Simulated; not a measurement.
# Mo2In2S4Os2, a composed functional: a self-consistent calculation at fixed positions

Program: an electronic-structure code (development build), plane waves with its own PAW datasets. The cell is a known structure type with other elements put in, at an estimated volume. It was generated, and needn't be a real material.

## Input

Lengths are in Å, energies in eV and positions fractional. Keys for the starting density, mixing and convergence are left out.

```yaml
crystal:
  lattice:
    - [3.98075, 0.0, 0.0]
    - [0.0, 3.96383, 0.0]
    - [0.0, 0.0, 12.369402]
  atoms:
    - { symbol: Mo, position: [0.25, 0.25, 0.0981] }
    - { symbol: Mo, position: [0.75, 0.75, 0.9019] }
    - { symbol: In, position: [0.25, 0.25, 0.6077] }
    - { symbol: In, position: [0.75, 0.75, 0.3923] }
    - { symbol: S, position: [0.25, 0.25, 0.4118] }
    - { symbol: S, position: [0.75, 0.75, 0.5882] }
    - { symbol: S, position: [0.25, 0.25, 0.7903] }
    - { symbol: S, position: [0.75, 0.75, 0.2097] }
    - { symbol: Os, position: [0.75, 0.25, 0.0] }
    - { symbol: Os, position: [0.25, 0.75, 0.0] }
kpoints:
  mp_grid: { grid: [5, 5, 2], shift: [0.5, 0.0, 0.0] }
magnetization:
  spin_polarized: false
scf:
  occupations: { method: fermi_dirac }
  lower_state_search: "off"
hamiltonian:
  pseudopotentials: { kind: paw }
  xc:
    exchange: { pbe: { weight: 1.0, kappa: 1.155, mu: 0.156 } }
    correlation: pbesol
basis:
  ecutwfc: 420
```

## Result

- Free energy: -47140.1376 eV per cell, -4714.0138 eV per atom (its zero depends on the PAW datasets)
- Energy extrapolated to zero smearing: -47140.0689 eV per cell
- Valence electrons: 110
- k-points at the start of the run: 18
- Spin: not polarised

Electrons near each atom are the smooth valence density's integral over a sphere (radii in Å: Mo 1.40, In 1.40, S 1.32, Os 1.40). The spheres may overlap, only waves up to 11 Å⁻¹ are summed, and the values aren't ionic charges.

| Atom | Electrons |
|---|---|
| Mo 1 | 13.46 |
| Mo 2 | 13.46 |
| In 3 | 11.58 |
| In 4 | 11.58 |
| S 5 | 5.35 |
| S 6 | 5.35 |
| S 7 | 5.31 |
| S 8 | 5.31 |
| Os 9 | 15.70 |
| Os 10 | 15.70 |

Long-wave Fourier components of the smooth valence density, as its integral over the cell times exp(-iG·r), in electrons:

| h k l | d, Å | Re | Im |
|---|---|---|---|
| 0 0 1 | 12.369 | 26.5 | 0.00 |
| 0 0 2 | 6.185 | 36.2 | 0.00 |
| 0 0 3 | 4.123 | 21.8 | 0.00 |
| 1 0 1 | 3.789 | 3.58 | 0.00 |
| 1 0 -1 | 3.789 | -3.58 | 0.00 |
| 0 1 1 | 3.775 | 3.57 | 0.00 |
| 0 1 -1 | 3.775 | -3.57 | 0.00 |
| 1 0 2 | 3.347 | -23.5 | 0.00 |
| 1 0 -2 | 3.347 | 23.5 | 0.00 |
| 0 1 2 | 3.337 | -23.5 | 0.00 |
| 0 1 -2 | 3.337 | 23.5 | 0.00 |
| 0 0 4 | 3.092 | -7.61 | 0.00 |
| 1 0 3 | 2.864 | -9.86 | 0.00 |
| 1 0 -3 | 2.864 | 9.86 | 0.00 |

This state isn't known to be the ground state.
